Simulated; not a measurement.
# Sr2Au4S4, PBEsol with spin-orbit coupling: a self-consistent calculation at fixed positions

Program: an electronic-structure code (development build), plane waves with its own PAW datasets. The cell is a known structure type with other elements put in, then strained and with its atoms displaced. It was generated, and needn't be a real material.

## Input

Lengths are in Å, energies in eV and positions fractional. Keys for the starting density, mixing and convergence are left out.

```yaml
crystal:
  lattice:
    - [0.106553, 6.385704, -0.143254]
    - [5.990113, 0.106553, 0.055423]
    - [2.992877, 3.389469, -5.989868]
  atoms:
    - { symbol: Sr, position: [0.376605, 0.629239, 0.751508] }
    - { symbol: Sr, position: [0.630126, 0.374693, 0.244894] }
    - { symbol: Au, position: [0.008167, 0.515873, 0.483232] }
    - { symbol: Au, position: [0.504778, 0.998559, 0.006776] }
    - { symbol: Au, position: [0.004288, 0.014403, 0.497801] }
    - { symbol: Au, position: [0.98094, 0.002597, 0.003006] }
    - { symbol: S, position: [0.131581, 0.380768, 0.260698] }
    - { symbol: S, position: [0.378333, 0.144232, 0.738242] }
    - { symbol: S, position: [0.878972, 0.628217, 0.759587] }
    - { symbol: S, position: [0.616002, 0.87171, 0.257852] }
kpoints:
  mp_grid: { grid: [3, 4, 3], shift: [0.5, 0.5, 0.0] }
magnetization:
  noncollinear: true
  spin_orbit: true
scf:
  occupations: { method: fermi_dirac }
hamiltonian:
  pseudopotentials: { kind: paw_fr }
  xc: pbesol
basis:
  ecutwfc: 420
```

## Result

- Free energy: -62707.1399 eV per cell, -6270.7140 eV per atom (its zero depends on the PAW datasets)
- Energy extrapolated to zero smearing: -62707.1398 eV per cell
- Valence electrons: 120
- k-points at the start of the run: 18
- Spin: spinor wavefunctions, with every site's spin moment under 0.01 μB

Electrons near each atom are the smooth valence density's integral over a sphere (radii in Å: Sr 1.40, Au 1.40, S 1.32). The spheres may overlap, only waves up to 11 Å⁻¹ are summed, and the values aren't ionic charges.

| Atom | Electrons |
|---|---|
| Sr 1 | 8.01 |
| Sr 2 | 8.03 |
| Au 3 | 18.45 |
| Au 4 | 18.02 |
| Au 5 | 18.29 |
| Au 6 | 18.20 |
| S 7 | 6.42 |
| S 8 | 5.56 |
| S 9 | 5.73 |
| S 10 | 5.94 |

Long-wave Fourier components of the smooth valence density, as its integral over the cell times exp(-iG·r), in electrons:

| h k l | d, Å | Re | Im |
|---|---|---|---|
| 0 0 1 | 5.940 | -0.20 | -3.00 |
| 1 0 1 | 5.732 | -22.2 | 2.96 |
| 1 0 0 | 5.512 | 21.6 | 1.04 |
| 0 1 0 | 5.389 | 21.5 | 0.01 |
| 0 1 1 | 5.304 | 21.6 | 0.58 |
| 1 1 1 | 4.443 | 0.10 | 3.06 |
| 1 -1 0 | 4.290 | -0.19 | 2.81 |
| 1 1 2 | 3.589 | 2.30 | -0.94 |
| 1 -1 1 | 3.556 | 2.09 | 3.68 |
| 1 1 0 | 3.528 | -2.22 | 2.35 |
| 1 0 2 | 3.438 | 33.2 | 5.57 |
| 1 -1 -1 | 3.405 | -2.17 | -0.35 |
| 0 1 -1 | 3.333 | 31.8 | -0.23 |
| 1 0 -1 | 3.296 | -32.0 | 4.46 |

This state isn't known to be the ground state.
